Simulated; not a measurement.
# YS2Rb, a composed functional: a self-consistent calculation at fixed positions

Program: an electronic-structure code (development build), plane waves with its own PAW datasets. The cell is a known structure type with other elements put in, then strained and with its atoms displaced. It was generated, and needn't be a real material.

## Input

Lengths are in Å, energies in eV and positions fractional. Keys for the starting density, mixing and convergence are left out.

```yaml
crystal:
  lattice:
    - [2.043573, 3.525905, -0.002292]
    - [-2.031293, 3.518816, 0.001914]
    - [-2.043246, 1.170165, 7.565489]
  atoms:
    - { symbol: "Y", position: [0.588171, 0.009894, 0.511266] }
    - { symbol: S, position: [0.22432, 0.591, 0.661226] }
    - { symbol: S, position: [0.749171, 0.435614, 0.30111] }
    - { symbol: Rb, position: [0.001183, 0.021676, 0.014711] }
kpoints:
  mp_grid: { grid: [5, 5, 3], shift: [0.0, 0.0, 0.0] }
magnetization:
  spin_polarized: false
scf:
  occupations: { method: tetrahedron }
  lower_state_search: "off"
hamiltonian:
  pseudopotentials: { kind: paw }
  xc: { exchange: r2scan, correlation: pbe }
basis:
  ecutwfc: 500
```

## Result

- Free energy: -8956.5402 eV per cell, -2239.1351 eV per atom (its zero depends on the PAW datasets)
- Valence electrons: 32
- k-points at the start of the run: 38
- Spin: not polarised

Electrons near each atom are the smooth valence density's integral over a sphere (radii in Å: Y 1.40, S 1.32, Rb 1.40). The spheres may overlap, only waves up to 11 Å⁻¹ are summed, and the values aren't ionic charges.

| Atom | Electrons |
|---|---|
| Y 1 | 9.02 |
| S 2 | 5.57 |
| S 3 | 5.49 |
| Rb 4 | 7.50 |

Long-wave Fourier components of the smooth valence density, as the integral over the cell of the density times exp(-iG·r), in electrons:

| h k l | d, Å | Re | Im |
|---|---|---|---|
| 0 0 1 | 7.563 | -6.36 | -0.65 |
| 0 0 2 | 3.782 | 6.99 | -3.02 |
| 1 0 0 | 3.490 | 0.38 | 3.22 |
| 0 1 1 | 3.481 | -1.53 | -0.33 |
| 1 1 0 | 3.481 | 2.75 | 2.83 |
| 1 0 -1 | 3.375 | 3.87 | -2.18 |
| 1 1 1 | 3.364 | 2.72 | -5.69 |
| 0 1 0 | 3.362 | 4.87 | -0.55 |
| 1 0 1 | 2.996 | 13.0 | -2.46 |
| 0 1 2 | 2.994 | 14.1 | -1.58 |
| 1 1 -1 | 2.993 | 12.2 | -3.34 |
| 1 0 -2 | 2.790 | 2.65 | 2.12 |
| 1 1 2 | 2.782 | 2.14 | 2.69 |
| 0 1 -1 | 2.780 | 2.64 | -0.96 |

This state isn't known to be the ground state.
